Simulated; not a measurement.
# FeF6Rb2K, PBE: a self-consistent calculation at fixed positions

Program: an electronic-structure code (development build), plane waves with its own PAW datasets. The cell matches entry 1518173 of the Crystallography Open Database, at 1.046 times its volume per atom.

## Input

Lengths are in Å, energies in eV and positions fractional. Keys for the starting density, mixing and convergence are left out.

```yaml
crystal:
  lattice:
    - [0.0, 4.500843, 4.500843]
    - [4.500843, 0.0, 4.500843]
    - [4.500843, 4.500843, 0.0]
  atoms:
    - { symbol: Fe, position: [0.0, 0.0, 0.0] }
    - { symbol: F, position: [0.7843, 0.2157, 0.2157] }
    - { symbol: F, position: [0.2157, 0.7843, 0.2157] }
    - { symbol: F, position: [0.2157, 0.7843, 0.7843] }
    - { symbol: F, position: [0.7843, 0.2157, 0.7843] }
    - { symbol: F, position: [0.2157, 0.2157, 0.7843] }
    - { symbol: F, position: [0.7843, 0.7843, 0.2157] }
    - { symbol: Rb, position: [0.25, 0.25, 0.25] }
    - { symbol: Rb, position: [0.75, 0.75, 0.75] }
    - { symbol: K, position: [0.5, 0.5, 0.5] }
kpoints:
  mp_grid: { grid: [4, 4, 4], shift: [0.0, 0.0, 0.0] }
magnetization:
  spin_polarized: false
scf:
  occupations: { method: fermi_dirac, width: 0.0138 }
  lower_state_search: "off"
hamiltonian:
  pseudopotentials: { kind: paw }
  xc: pbe
basis:
  ecutwfc: 420
```

## Result

- Free energy: -17411.1594 eV per cell, -1741.1159 eV per atom (its zero depends on the PAW datasets)
- Energy extrapolated to zero smearing: -17411.1445 eV per cell
- Valence electrons: 85
- k-points at the start of the run: 8
- Spin: not polarised

Electrons near each atom are the smooth valence density's integral over a sphere (radii in Å: Fe 1.40, F 0.96, Rb 1.40, K 1.40). The spheres may overlap, only waves up to 11 Å⁻¹ are summed, and the values aren't ionic charges.

| Atom | Electrons |
|---|---|
| Fe 1 | 16.25 |
| F 2 | 6.68 |
| F 3 | 6.68 |
| F 4 | 6.68 |
| F 5 | 6.68 |
| F 6 | 6.68 |
| F 7 | 6.68 |
| Rb 8 | 7.44 |
| Rb 9 | 7.44 |
| K 10 | 7.91 |

Long-wave Fourier components of the smooth valence density, as its integral over the cell times exp(-iG·r), in electrons:

| h k l | d, Å | Re | Im |
|---|---|---|---|
| 0 1 0 | 5.197 | 15.2 | 0.00 |
| 1 0 0 | 5.197 | 15.2 | 0.00 |
| 1 1 1 | 5.197 | 15.2 | 0.00 |
| 0 0 1 | 5.197 | 15.2 | 0.00 |
| 0 1 1 | 4.501 | 21.7 | 0.00 |
| 1 0 1 | 4.501 | 21.7 | 0.00 |
| 1 1 0 | 4.501 | 21.7 | 0.00 |
| 1 -1 0 | 3.183 | 16.6 | 0.00 |
| 1 2 1 | 3.183 | 16.6 | 0.00 |
| 2 1 1 | 3.183 | 16.6 | 0.00 |
| 0 1 -1 | 3.183 | 16.6 | 0.00 |
| 1 0 -1 | 3.183 | 16.6 | 0.00 |
| 1 1 2 | 3.183 | 16.6 | 0.00 |
| 0 2 1 | 2.714 | 4.15 | 0.00 |

This state isn't known to be the ground state.
